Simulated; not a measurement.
# Pd4La2Al6, PBE: a self-consistent calculation at fixed positions

Program: an electronic-structure code (development build), plane waves with its own PAW datasets. The cell is strained, with displaced atoms. It was generated, and needn't be a real material.

## Input

Lengths are in Å, energies in eV and positions fractional. Keys for the starting density, mixing and convergence are left out.

```yaml
crystal:
  lattice:
    - [5.378504, 0.005367, 0.00356]
    - [-2.681873, 4.656785, 4.117758]
    - [2.687336, -4.659037, 4.123859]
  atoms:
    - { symbol: Pd, position: [0.312358, 0.840355, 0.168438] }
    - { symbol: Pd, position: [0.325512, 0.320329, 0.67733] }
    - { symbol: Pd, position: [0.658532, 0.668874, 0.330856] }
    - { symbol: Pd, position: [0.664762, 0.168264, 0.841162] }
    - { symbol: La, position: [0.988573, 0.990662, 0.001872] }
    - { symbol: La, position: [0.004471, 0.505371, 0.504039] }
    - { symbol: Al, position: [0.50241, 0.263504, 0.25781] }
    - { symbol: Al, position: [0.496024, 0.752138, 0.746477] }
    - { symbol: Al, position: [0.498303, 0.497256, 0.994492] }
    - { symbol: Al, position: [0.507554, 0.004556, 0.49459] }
    - { symbol: Al, position: [0.00917, 0.508521, 0.995844] }
    - { symbol: Al, position: [0.025853, 0.000427, 0.484201] }
kpoints:
  mp_grid: { grid: [4, 3, 3], shift: [0.5, 0.5, 0.5] }
magnetization:
  spin_polarized: false
scf:
  occupations: { method: fermi_dirac }
  lower_state_search: "off"
hamiltonian:
  pseudopotentials: { kind: paw }
  xc: pbe
basis:
  ecutwfc: 420
```

## Result

- Free energy: -43625.8159 eV per cell, -3635.4847 eV per atom (its zero depends on the PAW datasets)
- Energy extrapolated to zero smearing: -43625.7449 eV per cell
- Valence electrons: 112
- k-points at the start of the run: 18
- Spin: not polarised

Electrons near each atom are the smooth valence density's integral over a sphere (radii in Å: Pd 1.40, La 1.40, Al 1.40). The spheres may overlap, only waves up to 11 Å⁻¹ are summed, and the values aren't ionic charges.

| Atom | Electrons |
|---|---|
| Pd 1 | 17.63 |
| Pd 2 | 17.60 |
| Pd 3 | 17.60 |
| Pd 4 | 17.54 |
| La 5 | 8.31 |
| La 6 | 8.29 |
| Al 7 | 2.43 |
| Al 8 | 2.38 |
| Al 9 | 2.42 |
| Al 10 | 2.43 |
| Al 11 | 2.45 |
| Al 12 | 2.49 |

Long-wave Fourier components of the smooth valence density, as the integral over the cell of the density times exp(-iG·r), in electrons:

| h k l | d, Å | Re | Im |
|---|---|---|---|
| 0 0 1 | 6.176 | 1.56 | -0.14 |
| 0 1 0 | 6.173 | 1.68 | -0.16 |
| 1 0 0 | 4.663 | -17.4 | -1.72 |
| 0 1 -1 | 4.661 | -20.2 | -0.31 |
| 1 -1 1 | 4.655 | -18.9 | -1.21 |
| 1 0 1 | 4.507 | 0.25 | 0.23 |
| 1 -1 0 | 4.502 | 0.21 | -2.60 |
| 0 1 1 | 4.121 | 61.3 | -1.48 |
| 1 1 0 | 3.242 | 0.02 | 0.37 |
| 1 0 -1 | 3.241 | 0.04 | 0.85 |
| 1 -1 2 | 3.238 | -5.14 | 1.06 |
| 1 -2 1 | 3.235 | -5.34 | 1.41 |
| 1 1 1 | 3.089 | -12.9 | -0.67 |
| 0 0 2 | 3.088 | -15.1 | 1.38 |

This state isn't known to be the ground state.
